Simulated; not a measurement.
# CrF3Tl, LDA +U: a self-consistent calculation at fixed positions

Program: an electronic-structure code (development build), plane waves with its own PAW datasets. The cell is a known structure type with other elements put in, at an estimated volume. It was generated, and needn't be a real material.

## Input

Lengths are in Å, energies in eV and positions fractional. Keys for the starting density, mixing and convergence are left out.

```yaml
crystal:
  lattice:
    - [4.19751439, 0.0, 0.0]
    - [0.0, 4.19751439, 0.0]
    - [0.0, 0.0, 4.19751439]
  atoms:
    - { symbol: Cr, position: [0.0, 0.0, 0.0], spin: 0.22 }
    - { symbol: F, position: [0.5, 0.0, 0.0] }
    - { symbol: F, position: [0.0, 0.5, 0.0] }
    - { symbol: F, position: [0.0, 0.0, 0.5] }
    - { symbol: Tl, position: [0.5, 0.5, 0.5] }
kpoints:
  mp_grid: { grid: [4, 4, 4], shift: [0.0, 0.0, 0.0] }
magnetization:
  spin_polarized: true
scf:
  occupations: { method: fermi_dirac, width: 0.079 }
hamiltonian:
  pseudopotentials: { kind: paw }
  xc: lda
  hubbard:
    projectors: all-electron-ortho-atomic
    sites: [{ species: Cr, l: d, u_eff: 5.0 }]
basis:
  ecutwfc: 420
```

## Result

- Free energy: -16850.3134 eV per cell, -3370.0627 eV per atom (its zero depends on the PAW datasets)
- Valence electrons: 48
- Spin: collinear
- Total spin moment of the cell: about 4.0 μB

Electrons near each atom are the smooth valence density's integral over a sphere (radii in Å: Cr 1.40, F 0.96, Tl 1.40). The spheres may overlap, only waves up to 11 Å⁻¹ are summed, and the values aren't ionic charges. The spin moments are the program's own, from other spheres that don't overlap.

| Atom | Electrons | Spin moment, μB |
|---|---|---|
| Cr 1 | 13.20 | 3.22 |
| F 2 | 6.69 | 0.04 |
| F 3 | 6.68 | 0.00 |
| F 4 | 6.69 | 0.04 |
| Tl 5 | 11.11 | 0.00 |

Eigenvalues of the Hubbard occupation matrices (spin up; spin down):

- Cr 1 3d: 0.14 0.98 0.99 0.99 0.99; 0.04 0.04 0.04 0.09 0.09

Long-wave Fourier components of the smooth valence density, as its integral over the cell times exp(-iG·r), in electrons:

| h k l | d, Å | Re | Im |
|---|---|---|---|
| 0 0 1 | 4.197 | 8.10 | 0.00 |
| 0 1 0 | 4.197 | 8.20 | 0.00 |
| 1 0 0 | 4.197 | 8.10 | 0.00 |
| 0 1 1 | 2.968 | 10.7 | 0.00 |
| 0 1 -1 | 2.968 | 10.7 | 0.00 |
| 1 0 1 | 2.968 | 10.6 | 0.00 |
| 1 0 -1 | 2.968 | 10.6 | 0.00 |
| 1 1 0 | 2.968 | 10.7 | 0.00 |
| 1 -1 0 | 2.968 | 10.7 | 0.00 |
| 1 1 1 | 2.423 | -11.6 | 0.00 |
| 1 1 -1 | 2.423 | -11.6 | 0.00 |
| 1 -1 1 | 2.423 | -11.6 | 0.00 |
| 1 -1 -1 | 2.423 | -11.6 | 0.00 |
| 0 0 2 | 2.099 | 23.7 | 0.00 |

This state isn't known to be the ground state.
